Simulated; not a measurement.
# In2Nb2O8, PBE: a self-consistent calculation at fixed positions

Program: an electronic-structure code (development build), plane waves with its own PAW datasets. The cell is strained, with displaced atoms. It was generated, and needn't be a real material.

## Input

Lengths are in Å, energies in eV and positions fractional. Keys for the starting density, mixing and convergence are left out.

```yaml
crystal:
  lattice:
    - [5.04502, -0.00484, -0.000947]
    - [-0.005429, 5.659761, -0.004818]
    - [-0.094416, -0.003947, 4.734892]
  atoms:
    - { symbol: In, position: [0.252933, 0.330819, 0.490104] }
    - { symbol: In, position: [0.754854, 0.693784, 0.517568] }
    - { symbol: Nb, position: [0.25617, 0.825636, 0.998748] }
    - { symbol: Nb, position: [0.758041, 0.185815, 0.981264] }
    - { symbol: O, position: [0.898, 0.387257, 0.287233] }
    - { symbol: O, position: [0.602861, 0.386237, 0.733012] }
    - { symbol: O, position: [0.078312, 0.612753, 0.755425] }
    - { symbol: O, position: [0.39922, 0.61048, 0.259851] }
    - { symbol: O, position: [0.435669, 0.104706, 0.208939] }
    - { symbol: O, position: [0.068312, 0.09966, 0.779113] }
    - { symbol: O, position: [0.546342, 0.891458, 0.764449] }
    - { symbol: O, position: [0.929931, 0.881834, 0.208804] }
kpoints:
  mp_grid: { grid: [4, 3, 4], shift: [0.5, 0.0, 0.0] }
magnetization:
  spin_polarized: false
scf:
  occupations: { method: fermi_dirac }
  lower_state_search: "off"
hamiltonian:
  pseudopotentials: { kind: paw }
  xc: pbe
basis:
  ecutwfc: 420
```

## Result

- Free energy: -24845.1300 eV per cell, -2070.4275 eV per atom (its zero depends on the PAW datasets)
- Energy extrapolated to zero smearing: -24845.1300 eV per cell
- Valence electrons: 100
- k-points at the start of the run: 24
- Spin: not polarised

Electrons near each atom are the smooth valence density's integral over a sphere (radii in Å: In 1.40, Nb 1.40, O 0.95). The spheres may overlap, only waves up to 11 Å⁻¹ are summed, and the values aren't ionic charges.

| Atom | Electrons |
|---|---|
| In 1 | 11.87 |
| In 2 | 12.03 |
| Nb 3 | 12.41 |
| Nb 4 | 12.15 |
| O 5 | 5.77 |
| O 6 | 5.85 |
| O 7 | 5.83 |
| O 8 | 5.82 |
| O 9 | 5.80 |
| O 10 | 5.82 |
| O 11 | 5.87 |
| O 12 | 5.80 |

Long-wave Fourier components of the smooth valence density, as its integral over the cell times exp(-iG·r), in electrons:

| h k l | d, Å | Re | Im |
|---|---|---|---|
| 0 1 0 | 5.660 | 0.25 | 0.94 |
| 1 0 0 | 5.044 | 0.36 | 0.20 |
| 0 0 1 | 4.735 | 1.25 | 1.93 |
| 1 -1 0 | 3.769 | -1.99 | -0.57 |
| 1 1 0 | 3.762 | 0.69 | -0.09 |
| 0 1 -1 | 3.635 | 18.7 | -0.60 |
| 0 1 1 | 3.629 | 17.7 | 0.91 |
| 1 0 -1 | 3.487 | 2.42 | -1.53 |
| 1 0 1 | 3.418 | -1.88 | -0.71 |
| 1 -1 -1 | 2.969 | -23.8 | -0.62 |
| 1 1 -1 | 2.969 | 22.1 | -1.01 |
| 1 -1 1 | 2.929 | -22.5 | -2.20 |
| 1 1 1 | 2.923 | 25.5 | -0.41 |
| 0 2 0 | 2.830 | -10.8 | 2.28 |

This state isn't known to be the ground state.
